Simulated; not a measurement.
# Ga2H2Ge2Ca2, PBE: a self-consistent calculation at fixed positions

Program: an electronic-structure code (development build), plane waves with its own PAW datasets. The cell is disordered. It was generated, and needn't be a real material.

## Input

Lengths are in Å, energies in eV and positions fractional. Keys for the starting density, mixing and convergence are left out.

```yaml
crystal:
  lattice:
    - [5.300492, 0.27891, -0.149416]
    - [-0.392943, 4.910407, 0.286851]
    - [-0.525721, 0.025576, 5.607899]
  atoms:
    - { symbol: Ga, position: [0.935831, 0.551829, 0.392601] }
    - { symbol: Ga, position: [0.562241, 0.672725, 0.747536] }
    - { symbol: H, position: [0.36342, 0.111554, 0.28638] }
    - { symbol: H, position: [0.170943, 0.27141, 0.143514] }
    - { symbol: Ge, position: [0.029284, 0.619342, 0.944959] }
    - { symbol: Ge, position: [0.460246, 0.545238, 0.207984] }
    - { symbol: Ca, position: [0.245725, 0.162914, 0.723899] }
    - { symbol: Ca, position: [0.756373, 0.065853, 0.125729] }
kpoints:
  mp_grid: { grid: [4, 4, 3], shift: [0.0, 0.0, 0.0] }
magnetization:
  spin_polarized: false
scf:
  occupations: { method: fermi_dirac }
  lower_state_search: "off"
hamiltonian:
  pseudopotentials: { kind: paw }
  xc: pbe
basis:
  ecutwfc: 420
```

## Result

- Free energy: -19820.2923 eV per cell, -2477.5365 eV per atom (its zero depends on the PAW datasets)
- Energy extrapolated to zero smearing: -19820.2361 eV per cell
- Valence electrons: 76
- k-points at the start of the run: 26
- Spin: not polarised

Electrons near each atom are the smooth valence density's integral over a sphere (radii in Å: Ga 1.40, H 0.66, Ge 1.40, Ca 1.40). The spheres may overlap, only waves up to 11 Å⁻¹ are summed, and the values aren't ionic charges.

| Atom | Electrons |
|---|---|
| Ga 1 | 12.02 |
| Ga 2 | 11.98 |
| H 3 | 0.58 |
| H 4 | 0.58 |
| Ge 5 | 13.03 |
| Ge 6 | 12.90 |
| Ca 7 | 8.50 |
| Ca 8 | 8.56 |

Long-wave Fourier components of the smooth valence density, as its integral over the cell times exp(-iG·r), in electrons:

| h k l | d, Å | Re | Im |
|---|---|---|---|
| 0 0 1 | 5.579 | 10.4 | -2.74 |
| 1 0 0 | 5.270 | 0.50 | 2.16 |
| 0 1 0 | 4.921 | -24.4 | 13.9 |
| 1 0 -1 | 4.082 | -6.57 | 1.11 |
| 0 1 1 | 3.819 | -2.98 | 11.0 |
| 1 -1 0 | 3.634 | 4.12 | 1.96 |
| 1 0 1 | 3.621 | 7.35 | -1.54 |
| 0 1 -1 | 3.574 | 4.71 | -3.20 |
| 1 1 0 | 3.560 | -8.69 | -0.60 |
| 1 -1 -1 | 3.247 | -5.51 | -0.77 |
| 1 1 -1 | 3.046 | -5.48 | 22.0 |
| 1 1 1 | 2.958 | 18.1 | 1.77 |
| 1 -1 1 | 2.877 | 0.70 | 11.4 |
| 0 0 2 | 2.789 | -13.4 | 2.16 |

This state isn't known to be the ground state.
